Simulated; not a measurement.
# S4Cl4Zn6, r2SCAN: a self-consistent calculation at fixed positions

Program: an electronic-structure code (development build), plane waves with its own PAW datasets. The cell is a known structure type with other elements put in, at an estimated volume, with no exact symmetry. It was generated, and needn't be a real material.

## Input

Lengths are in Å, energies in eV and positions fractional. Keys for the starting density, mixing and convergence are left out.

```yaml
crystal:
  lattice:
    - [-4.23000739, 4.22491932, 4.24241431]
    - [4.19219657, -4.2087786, 4.18846174]
    - [4.2565277, 4.23529789, -4.22627358]
  atoms:
    - { symbol: S, position: [0.562619, 0.567398, 0.580821] }
    - { symbol: S, position: [0.487533, 0.987461, 0.955851] }
    - { symbol: S, position: [0.947372, 0.492644, 0.00642] }
    - { symbol: S, position: [0.992115, 0.948643, 0.500094] }
    - { symbol: Cl, position: [0.030976, 0.036439, 0.038931] }
    - { symbol: Cl, position: [0.493894, 0.992316, 0.481929] }
    - { symbol: Cl, position: [0.461093, 0.501136, 0.0004] }
    - { symbol: Cl, position: [0.007121, 0.479052, 0.510814] }
    - { symbol: Zn, position: [0.241538, 0.547105, 0.30162] }
    - { symbol: Zn, position: [0.736203, 0.923185, 0.185792] }
    - { symbol: Zn, position: [0.303558, 0.246265, 0.557242] }
    - { symbol: Zn, position: [0.198795, 0.756515, 0.952078] }
    - { symbol: Zn, position: [0.563719, 0.292453, 0.262587] }
    - { symbol: Zn, position: [0.962045, 0.229846, 0.7678] }
kpoints:
  mp_grid: { grid: [3, 3, 3], shift: [0.0, 0.5, 0.5] }
magnetization:
  spin_polarized: false
scf:
  occupations: { method: cold, width: 0.0107 }
  lower_state_search: "off"
hamiltonian:
  pseudopotentials: { kind: paw }
  xc: r2scan
basis:
  ecutwfc: 500
```

## Result

- Free energy: -27923.7450 eV per cell, -1994.5532 eV per atom (its zero depends on the PAW datasets)
- Energy extrapolated to zero smearing: -27923.7450 eV per cell
- Valence electrons: 124
- k-points at the start of the run: 14
- Spin: not polarised

Electrons near each atom are the smooth valence density's integral over a sphere (radii in Å: S 1.32, Cl 1.28, Zn 1.40). The spheres may overlap, only waves up to 11 Å⁻¹ are summed, and the values aren't ionic charges.

| Atom | Electrons |
|---|---|
| S 1 | 5.22 |
| S 2 | 5.38 |
| S 3 | 5.37 |
| S 4 | 5.28 |
| Cl 5 | 6.20 |
| Cl 6 | 6.20 |
| Cl 7 | 6.22 |
| Cl 8 | 6.20 |
| Zn 9 | 11.03 |
| Zn 10 | 11.08 |
| Zn 11 | 11.03 |
| Zn 12 | 11.13 |
| Zn 13 | 10.95 |
| Zn 14 | 11.13 |

Long-wave Fourier components of the smooth valence density, as its integral over the cell times exp(-iG·r), in electrons:

| h k l | d, Å | Re | Im |
|---|---|---|---|
| 0 0 1 | 5.997 | 1.57 | -11.2 |
| 1 0 -1 | 5.995 | -0.02 | -11.5 |
| 1 0 0 | 5.983 | 0.21 | -13.3 |
| 0 1 -1 | 5.960 | -0.79 | 14.5 |
| 1 -1 0 | 5.959 | -2.17 | 12.5 |
| 0 1 0 | 5.941 | -1.43 | -10.8 |
| 1 -1 1 | 4.230 | -10.5 | 3.16 |
| 1 -1 -1 | 4.224 | -10.2 | 2.26 |
| 1 1 -1 | 4.215 | -12.1 | -1.68 |
| 1 0 -2 | 3.464 | -9.42 | -20.6 |
| 0 1 -2 | 3.459 | 9.20 | 20.4 |
| 1 0 1 | 3.458 | 11.8 | 18.5 |
| 2 0 -1 | 3.456 | 11.5 | -19.5 |
| 1 1 -2 | 3.454 | -7.34 | -21.2 |

This state isn't known to be the ground state.
